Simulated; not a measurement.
# F6NaTbRb2, r2SCAN: a self-consistent calculation at fixed positions

Program: an electronic-structure code (development build), plane waves with its own PAW datasets. The cell is a known structure type with other elements put in, then strained and with its atoms displaced. It was generated, and needn't be a real material.

## Input

Lengths are in Å, energies in eV and positions fractional. Keys for the starting density, mixing and convergence are left out.

```yaml
crystal:
  lattice:
    - [0.054942, 4.376606, 4.497093]
    - [4.52012, 0.053865, 4.49817]
    - [4.599262, 4.456825, -0.025276]
  atoms:
    - { symbol: F, position: [0.753928, 0.220326, 0.242042] }
    - { symbol: F, position: [0.267351, 0.756519, 0.225749] }
    - { symbol: F, position: [0.254824, 0.737331, 0.753031] }
    - { symbol: F, position: [0.766919, 0.22984, 0.760094] }
    - { symbol: F, position: [0.263495, 0.233034, 0.736392] }
    - { symbol: F, position: [0.778801, 0.755952, 0.219845] }
    - { symbol: Na, position: [0.485326, 0.504503, 0.5061] }
    - { symbol: Tb, position: [0.009211, 0.990624, 0.017458] }
    - { symbol: Rb, position: [0.251886, 0.249336, 0.241191] }
    - { symbol: Rb, position: [0.731412, 0.752147, 0.756256] }
kpoints:
  mp_grid: { grid: [4, 4, 4], shift: [0.5, 0.5, 0.5] }
magnetization:
  spin_polarized: false
scf:
  occupations: { method: cold, width: 0.0388 }
hamiltonian:
  pseudopotentials: { kind: paw }
  xc: r2scan
basis:
  ecutwfc: 500
```

## Result

- Free energy: -22871.6215 eV per cell, -2287.1621 eV per atom (its zero depends on the PAW datasets)
- Energy extrapolated to zero smearing: -22871.6215 eV per cell
- Valence electrons: 88
- k-points at the start of the run: 32
- Spin: not polarised

Electrons near each atom are the smooth valence density's integral over a sphere (radii in Å: F 0.96, Na 1.40, Tb 1.40, Rb 1.40). The spheres may overlap, only waves up to 11 Å⁻¹ are summed, and the values aren't ionic charges.

| Atom | Electrons |
|---|---|
| F 1 | 6.76 |
| F 2 | 6.78 |
| F 3 | 6.72 |
| F 4 | 6.73 |
| F 5 | 6.73 |
| F 6 | 6.75 |
| Na 7 | 8.43 |
| Tb 8 | 17.08 |
| Rb 9 | 7.45 |
| Rb 10 | 7.44 |

Long-wave Fourier components of the smooth valence density, as its integral over the cell times exp(-iG·r), in electrons:

| h k l | d, Å | Re | Im |
|---|---|---|---|
| 0 0 1 | 5.240 | 10.7 | -1.08 |
| 1 1 1 | 5.201 | 9.93 | -1.60 |
| 0 1 0 | 5.117 | 10.3 | 1.28 |
| 1 0 0 | 5.115 | 7.17 | -1.75 |
| 0 1 1 | 4.531 | 22.8 | 0.16 |
| 1 1 0 | 4.510 | 22.9 | 1.71 |
| 1 0 1 | 4.388 | 22.8 | -2.00 |
| 1 0 -1 | 3.205 | 16.6 | 3.75 |
| 1 1 2 | 3.200 | 16.3 | -1.95 |
| 1 2 1 | 3.188 | 17.0 | -3.62 |
| 0 1 -1 | 3.154 | 16.4 | 4.51 |
| 2 1 1 | 3.136 | 16.0 | 3.36 |
| 1 -1 0 | 3.106 | 16.0 | 1.55 |
| 0 1 2 | 2.752 | 3.96 | -1.00 |

This state isn't known to be the ground state.
